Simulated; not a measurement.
# Sn2Lu2Ag2, revPBE: a self-consistent calculation at fixed positions

Program: an electronic-structure code (development build), plane waves with its own PAW datasets. The cell is strained, with displaced atoms. It was generated, and needn't be a real material.

## Input

Lengths are in Å, energies in eV and positions fractional. Keys for the starting density, mixing and convergence are left out.

```yaml
crystal:
  lattice:
    - [4.687964, 0.04655, 0.032096]
    - [-2.303668, 4.045586, -0.04843]
    - [0.05008, -0.058342, 7.376416]
  atoms:
    - { symbol: Sn, position: [0.325016, 0.651198, 0.267087] }
    - { symbol: Sn, position: [0.631001, 0.329247, 0.774914] }
    - { symbol: Lu, position: [0.006722, 0.988098, 0.990439] }
    - { symbol: Lu, position: [0.997588, 0.949396, 0.494503] }
    - { symbol: Ag, position: [0.33863, 0.651156, 0.683578] }
    - { symbol: Ag, position: [0.66885, 0.338625, 0.183748] }
kpoints:
  mp_grid: { grid: [5, 5, 3], shift: [0.5, 0.0, 0.0] }
magnetization:
  spin_polarized: false
scf:
  occupations: { method: fermi_dirac }
  lower_state_search: "off"
hamiltonian:
  pseudopotentials: { kind: paw }
  xc: revpbe
basis:
  ecutwfc: 420
```

## Result

- Free energy: -56738.0069 eV per cell, -9456.3345 eV per atom (its zero depends on the PAW datasets)
- Energy extrapolated to zero smearing: -56737.9862 eV per cell
- Valence electrons: 116
- k-points at the start of the run: 38
- Spin: not polarised

Electrons near each atom are the smooth valence density's integral over a sphere (radii in Å: Sn 1.40, Lu 1.40, Ag 1.40). The spheres may overlap, only waves up to 11 Å⁻¹ are summed, and the values aren't ionic charges.

| Atom | Electrons |
|---|---|
| Sn 1 | 12.38 |
| Sn 2 | 12.41 |
| Lu 3 | 22.78 |
| Lu 4 | 22.77 |
| Ag 5 | 18.20 |
| Ag 6 | 18.19 |

Long-wave Fourier components of the smooth valence density, as the integral over the cell of the density times exp(-iG·r), in electrons:

| h k l | d, Å | Re | Im |
|---|---|---|---|
| 0 0 1 | 7.375 | 0.57 | 0.50 |
| 1 0 0 | 4.097 | 12.8 | -1.80 |
| 0 1 0 | 4.068 | 11.1 | 6.51 |
| 1 -1 0 | 4.027 | 17.6 | -8.12 |
| 0 0 2 | 3.688 | 0.10 | -12.7 |
| 1 0 1 | 3.587 | 6.84 | 8.67 |
| 0 1 -1 | 3.586 | 6.67 | -17.0 |
| 1 0 -1 | 3.575 | -7.52 | 12.9 |
| 1 -1 1 | 3.564 | -6.06 | -6.03 |
| 0 1 1 | 3.538 | -4.54 | -15.2 |
| 1 -1 -1 | 3.505 | 6.39 | -12.2 |
| 0 1 -2 | 2.754 | 48.0 | -3.77 |
| 1 -1 2 | 2.747 | 45.7 | 2.20 |
| 1 0 2 | 2.746 | 48.4 | 10.2 |

This state isn't known to be the ground state.
